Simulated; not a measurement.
# Re4Co4B4, r2SCAN: a self-consistent calculation at fixed positions

Program: an electronic-structure code (development build), plane waves with its own PAW datasets. The cell matches entry 1511055 of the Crystallography Open Database, at 1.004 times its volume per atom.

## Input

Lengths are in Å, energies in eV and positions fractional. Keys for the starting density, mixing and convergence are left out.

```yaml
crystal:
  lattice:
    - [5.65503, 0.0, 0.0]
    - [0.0, 3.225009, 0.0]
    - [0.0, 0.0, 6.562157]
  atoms:
    - { symbol: Re, position: [0.021, 0.25, 0.18] }
    - { symbol: Re, position: [0.479, 0.75, 0.68] }
    - { symbol: Re, position: [0.521, 0.25, 0.32] }
    - { symbol: Re, position: [0.979, 0.75, 0.82] }
    - { symbol: Co, position: [0.142, 0.25, 0.561] }
    - { symbol: Co, position: [0.358, 0.75, 0.061] }
    - { symbol: Co, position: [0.642, 0.25, 0.939] }
    - { symbol: Co, position: [0.858, 0.75, 0.439] }
    - { symbol: B, position: [0.765, 0.25, 0.623] }
    - { symbol: B, position: [0.735, 0.75, 0.123] }
    - { symbol: B, position: [0.265, 0.25, 0.877] }
    - { symbol: B, position: [0.235, 0.75, 0.377] }
kpoints:
  mp_grid: { grid: [3, 6, 3], shift: [0.5, 0.5, 0.0] }
magnetization:
  spin_polarized: false
scf:
  occupations: { method: gaussian, width: 0.1132 }
  lower_state_search: "off"
hamiltonian:
  pseudopotentials: { kind: paw }
  xc: r2scan
basis:
  ecutwfc: 500
```

## Result

- Free energy: -64677.9736 eV per cell, -5389.8311 eV per atom (its zero depends on the PAW datasets)
- Energy extrapolated to zero smearing: -64677.9422 eV per cell
- Valence electrons: 140
- k-points at the start of the run: 12
- Spin: not polarised

Electrons near each atom are the smooth valence density's integral over a sphere (radii in Å: Re 1.40, Co 1.39, B 1.15). The spheres may overlap, only waves up to 11 Å⁻¹ are summed, and the values aren't ionic charges.

| Atom | Electrons |
|---|---|
| Re 1 | 13.97 |
| Re 2 | 13.97 |
| Re 3 | 13.97 |
| Re 4 | 13.97 |
| Co 5 | 17.79 |
| Co 6 | 17.79 |
| Co 7 | 17.79 |
| Co 8 | 17.79 |
| B 9 | 3.19 |
| B 10 | 3.19 |
| B 11 | 3.19 |
| B 12 | 3.19 |

Long-wave Fourier components of the smooth valence density, as its integral over the cell times exp(-iG·r), in electrons:

| h k l | d, Å | Re | Im |
|---|---|---|---|
| 1 0 1 | 4.284 | -15.9 | 0.00 |
| 1 0 -1 | 4.284 | -15.9 | 0.00 |
| 0 0 2 | 3.281 | 15.4 | 0.00 |
| 0 1 1 | 2.894 | -6.40 | 0.00 |
| 0 1 -1 | 2.894 | 6.40 | 0.00 |
| 1 0 2 | 2.838 | -24.7 | 0.00 |
| 1 0 -2 | 2.838 | 24.7 | 0.00 |
| 2 0 0 | 2.828 | 14.4 | 0.00 |
| 2 0 1 | 2.597 | 10.0 | 0.00 |
| 2 0 -1 | 2.597 | -10.0 | 0.00 |
| 1 1 1 | 2.576 | 28.9 | 0.00 |
| 1 1 -1 | 2.576 | 28.9 | 0.00 |
| 1 -1 1 | 2.576 | -28.9 | 0.00 |
| 1 -1 -1 | 2.576 | -28.9 | 0.00 |

This state isn't known to be the ground state.
